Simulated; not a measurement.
# Ba2Cr2P2Cl2, PBE: a self-consistent calculation at fixed positions

Program: an electronic-structure code (development build), plane waves with its own PAW datasets. The cell is a known structure type with other elements put in, at an estimated volume. It was generated, and needn't be a real material.

## Input

Lengths are in Å, energies in eV and positions fractional. Keys for the starting density, mixing and convergence are left out.

```yaml
crystal:
  lattice:
    - [4.44485921, 0.0, 0.0]
    - [0.0, 4.44485921, 0.0]
    - [0.0, 0.0, 10.11393264]
  atoms:
    - { symbol: Ba, position: [0.25, 0.25, 0.33177] }
    - { symbol: Ba, position: [0.75, 0.75, 0.66823] }
    - { symbol: Cr, position: [0.25, 0.75, 0.0] }
    - { symbol: Cr, position: [0.75, 0.25, 0.0] }
    - { symbol: P, position: [0.75, 0.75, 0.1491] }
    - { symbol: P, position: [0.25, 0.25, 0.8509] }
    - { symbol: Cl, position: [0.25, 0.75, 0.5] }
    - { symbol: Cl, position: [0.75, 0.25, 0.5] }
  symmetry: { detect: false, time_reversal: true }
kpoints:
  mp_grid: { grid: [4, 4, 2], shift: [0.5, 0.5, 0.0] }
magnetization:
  spin_polarized: true
scf:
  occupations: { method: fermi_dirac, width: 0.0182 }
  lower_state_search: "off"
hamiltonian:
  pseudopotentials: { kind: paw }
  xc: pbe
basis:
  ecutwfc: 420
```

## Result

- Free energy: -22332.2784 eV per cell, -2791.5348 eV per atom (its zero depends on the PAW datasets)
- Energy extrapolated to zero smearing: -22332.2726 eV per cell
- Valence electrons: 72
- k-points at the start of the run: 16
- Spin: collinear
- Total spin moment of the cell: about 0.0 μB

Electrons near each atom are the smooth valence density's integral over a sphere (radii in Å: Ba 1.40, Cr 1.40, P 1.39, Cl 1.28). The spheres may overlap, only waves up to 11 Å⁻¹ are summed, and the values aren't ionic charges. The spin moments are the program's own, from other spheres that don't overlap.

| Atom | Electrons | Spin moment, μB |
|---|---|---|
| Ba 1 | 7.45 | 0.00 |
| Ba 2 | 7.45 | 0.00 |
| Cr 3 | 12.88 | -3.25 |
| Cr 4 | 12.88 | 3.25 |
| P 5 | 4.34 | 0.00 |
| P 6 | 4.34 | 0.00 |
| Cl 7 | 6.41 | 0.00 |
| Cl 8 | 6.41 | 0.00 |

Long-wave Fourier components of the smooth valence density, as its integral over the cell times exp(-iG·r), in electrons:

| h k l | d, Å | Re | Im |
|---|---|---|---|
| 0 0 1 | 10.114 | 10.4 | 0.00 |
| 0 0 2 | 5.057 | 26.0 | 0.00 |
| 0 1 1 | 4.069 | -4.47 | 0.00 |
| 0 1 -1 | 4.069 | 4.47 | 0.00 |
| 1 0 1 | 4.069 | -4.47 | 0.00 |
| 1 0 -1 | 4.069 | 4.47 | 0.00 |
| 0 0 3 | 3.371 | 15.8 | 0.00 |
| 0 1 2 | 3.338 | 11.3 | 0.00 |
| 0 1 -2 | 3.338 | -11.3 | 0.00 |
| 1 0 2 | 3.338 | 11.3 | 0.00 |
| 1 0 -2 | 3.338 | -11.3 | 0.00 |
| 1 1 0 | 3.143 | 15.4 | 0.00 |
| 1 -1 0 | 3.143 | -15.4 | 0.00 |
| 1 1 1 | 3.001 | 12.8 | 0.00 |

This state isn't known to be the ground state.
